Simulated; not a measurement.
# Sr2CaMoO6, B3LYP: a self-consistent calculation at fixed positions

Program: an electronic-structure code (development build), plane waves with its own PAW datasets. The cell is a known structure type with other elements put in, at an estimated volume. It was generated, and needn't be a real material.

## Input

Lengths are in Å, energies in eV and positions fractional. Keys for the starting density, mixing and convergence are left out.

```yaml
crystal:
  lattice:
    - [0.0, 4.123726, 4.123726]
    - [4.123726, 0.0, 4.123726]
    - [4.123726, 4.123726, 0.0]
  atoms:
    - { symbol: Sr, position: [0.25, 0.25, 0.25] }
    - { symbol: Sr, position: [0.75, 0.75, 0.75] }
    - { symbol: Ca, position: [0.0, 0.0, 0.0] }
    - { symbol: Mo, position: [0.5, 0.5, 0.5] }
    - { symbol: O, position: [0.72814, 0.27186, 0.27186] }
    - { symbol: O, position: [0.27186, 0.72814, 0.27186] }
    - { symbol: O, position: [0.27186, 0.72814, 0.72814] }
    - { symbol: O, position: [0.72814, 0.27186, 0.72814] }
    - { symbol: O, position: [0.27186, 0.27186, 0.72814] }
    - { symbol: O, position: [0.72814, 0.72814, 0.27186] }
kpoints:
  mp_grid: { grid: [2, 2, 2], shift: [0, 0, 0] }
magnetization:
  spin_polarized: false
scf:
  occupations: { method: fermi_dirac }
hamiltonian:
  pseudopotentials: { kind: paw }
  xc: b3lyp
basis:
  ecutwfc: 420
```

## Result

The hybrid ran on the mesh above. Its free energy and density were then corrected to a 4×4×4 mesh, by adding the change that a BLYP run showed between the two meshes.

- Free energy: -17331.2704 eV per cell, -1733.1270 eV per atom (its zero depends on the PAW datasets)
- Valence electrons: 80
- k-points at the start of the run: 3
- Spin: not polarised

Electrons near each atom are the smooth valence density's integral over a sphere (radii in Å: Sr 1.40, Ca 1.40, Mo 1.40, O 0.95). The spheres may overlap, only waves up to 11 Å⁻¹ are summed, and the values aren't ionic charges.

| Atom | Electrons |
|---|---|
| Sr 1 | 7.92 |
| Sr 2 | 7.92 |
| Ca 3 | 8.88 |
| Mo 4 | 14.08 |
| O 5 | 5.79 |
| O 6 | 5.79 |
| O 7 | 5.79 |
| O 8 | 5.79 |
| O 9 | 5.79 |
| O 10 | 5.79 |

Long-wave Fourier components of the smooth valence density, as its integral over the cell times exp(-iG·r), in electrons:

| h k l | d, Å | Re | Im |
|---|---|---|---|
| 0 0 1 | 4.762 | -7.29 | 0.00 |
| 0 1 0 | 4.762 | -7.29 | 0.00 |
| 1 0 0 | 4.762 | -7.29 | 0.00 |
| 1 1 1 | 4.762 | -7.29 | 0.00 |
| 0 1 1 | 4.124 | 15.2 | 0.00 |
| 1 0 1 | 4.124 | 15.2 | 0.00 |
| 1 1 0 | 4.124 | 15.2 | 0.00 |
| 0 1 -1 | 2.916 | 13.3 | 0.00 |
| 1 0 -1 | 2.916 | 13.3 | 0.00 |
| 1 1 2 | 2.916 | 13.3 | 0.00 |
| 1 2 1 | 2.916 | 13.3 | 0.00 |
| 1 -1 0 | 2.916 | 13.3 | 0.00 |
| 2 1 1 | 2.916 | 13.3 | 0.00 |
| 1 1 -1 | 2.487 | -0.18 | 0.00 |

This state isn't known to be the ground state.
